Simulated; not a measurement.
# Ca4B4, a composed functional: a self-consistent calculation at fixed positions

Program: an electronic-structure code (development build), plane waves with its own PAW datasets. The cell is a known structure type with other elements put in, at an estimated volume, with no exact symmetry. It was generated, and needn't be a real material.

## Input

Lengths are in Å, energies in eV and positions fractional. Keys for the starting density, mixing and convergence are left out.

```yaml
crystal:
  lattice:
    - [3.99588806, -0.03855046, -0.02886707]
    - [2.05545479, -6.02685867, -0.04035151]
    - [0.04306616, -0.02591798, -6.00092762]
  atoms:
    - { symbol: Ca, position: [0.44924, 0.104606, 0.7562] }
    - { symbol: Ca, position: [0.55457, 0.887981, 0.254495] }
    - { symbol: B, position: [0.09818, 0.812697, 0.937281] }
    - { symbol: B, position: [0.904826, 0.19609, 0.444625] }
    - { symbol: B, position: [0.902567, 0.190362, 0.05797] }
    - { symbol: B, position: [0.09311, 0.801926, 0.558212] }
    - { symbol: Ca, position: [0.729237, 0.548475, 0.747009] }
    - { symbol: Ca, position: [0.28861, 0.453518, 0.244733] }
kpoints:
  mp_grid: { grid: [3, 2, 2], shift: [0, 0, 0] }
magnetization:
  spin_polarized: false
scf:
  occupations: { method: fermi_dirac }
hamiltonian:
  pseudopotentials: { kind: paw }
  xc: { exchange: pbe, correlation: pbe, exx: { coeff: 0.374 } }
basis:
  ecutwfc: 420
```

## Result

The hybrid ran on the mesh above. Its free energy and density were then corrected to a 5×3×3 mesh, by adding the change that a PBE run showed between the two meshes.

- Free energy: -7892.2783 eV per cell, -986.5348 eV per atom (its zero depends on the PAW datasets)
- Valence electrons: 52
- k-points at the start of the run: 8
- Spin: not polarised

Electrons near each atom are the smooth valence density's integral over a sphere (radii in Å: Ca 1.40, B 1.15). The spheres may overlap, only waves up to 11 Å⁻¹ are summed, and the values aren't ionic charges.

| Atom | Electrons |
|---|---|
| Ca 1 | 8.53 |
| Ca 2 | 8.51 |
| B 3 | 2.38 |
| B 4 | 2.35 |
| B 5 | 2.38 |
| B 6 | 2.38 |
| Ca 7 | 8.51 |
| Ca 8 | 8.50 |

Long-wave Fourier components of the smooth valence density, as its integral over the cell times exp(-iG·r), in electrons:

| h k l | d, Å | Re | Im |
|---|---|---|---|
| 0 1 0 | 6.007 | 0.67 | 0.38 |
| 0 0 1 | 6.000 | 0.15 | 0.13 |
| 0 1 1 | 4.263 | 2.10 | -0.18 |
| 0 1 -1 | 4.227 | -1.78 | -0.71 |
| 1 1 0 | 3.813 | -7.70 | -0.03 |
| 1 0 0 | 3.769 | -8.81 | 0.30 |
| 1 1 1 | 3.242 | 6.73 | -0.36 |
| 1 0 1 | 3.208 | -6.86 | 0.22 |
| 1 1 -1 | 3.195 | -6.54 | 1.09 |
| 1 0 -1 | 3.176 | 6.52 | -1.08 |
| 0 2 0 | 3.003 | 7.23 | 0.02 |
| 0 0 2 | 3.000 | -18.2 | 0.18 |
| 1 2 0 | 2.856 | -2.76 | -0.52 |
| 1 -1 0 | 2.802 | -2.11 | -0.12 |

This state isn't known to be the ground state.
